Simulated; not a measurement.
# N, PBE: a self-consistent calculation at fixed positions

Program: an electronic-structure code (development build), plane waves with its own PAW datasets. The system is an isolated atom, molecule or cluster in a periodic box.

## Input

Lengths are in Å, energies in eV and positions fractional. Keys for the starting density, mixing and convergence are left out.

```yaml
crystal:
  lattice:
    - [8.532923, 0.0, 0.0]
    - [0.0, 8.685177, 0.0]
    - [0.0, 0.0, 8.893482]
  atoms:
    - { symbol: "N", position: [0.5, 0.5, 0.5], spin: 3.0 }
kpoints:
  mp_grid: { grid: [1, 1, 1], shift: [0.0, 0.0, 0.0] }
magnetization:
  spin_polarized: true
scf:
  occupations: { method: fermi_dirac }
hamiltonian:
  pseudopotentials: { kind: paw }
  xc: pbe
basis:
  ecutwfc: 420
```

## Result

- Free energy: -378.7296 eV per cell, -378.7296 eV per atom (its zero depends on the PAW datasets)
- Energy extrapolated to zero smearing: -378.7296 eV per cell
- Valence electrons: 5
- k-points at the start of the run: 1
- Spin: collinear
- Total spin moment of the cell: about 3.0 μB

Electrons near each atom are the smooth valence density's integral over a sphere (radii in Å: N 1.02). The spheres may overlap, only waves up to 11 Å⁻¹ are summed, and the values aren't ionic charges. The spin moments are the program's own, from other spheres that don't overlap.

| Atom | Electrons | Spin moment, μB |
|---|---|---|
| N 1 | 4.03 | 3.00 |

Long-wave Fourier components of the smooth valence density, as its integral over the cell times exp(-iG·r), in electrons:

| h k l | d, Å | Re | Im |
|---|---|---|---|
| 0 0 1 | 8.893 | -4.72 | 0.00 |
| 0 1 0 | 8.685 | -4.71 | 0.00 |
| 1 0 0 | 8.533 | -4.70 | 0.00 |
| 0 1 1 | 6.214 | 4.46 | 0.00 |
| 0 1 -1 | 6.214 | 4.46 | 0.00 |
| 1 0 1 | 6.157 | 4.44 | 0.00 |
| 1 0 -1 | 6.157 | 4.44 | 0.00 |
| 1 1 0 | 6.087 | 4.43 | 0.00 |
| 1 -1 0 | 6.087 | 4.43 | 0.00 |
| 1 1 1 | 5.023 | -4.20 | 0.00 |
| 1 1 -1 | 5.023 | -4.20 | 0.00 |
| 1 -1 1 | 5.023 | -4.20 | 0.00 |
| 1 -1 -1 | 5.023 | -4.20 | 0.00 |
| 0 0 2 | 4.447 | 4.01 | 0.00 |

This state isn't known to be the ground state.
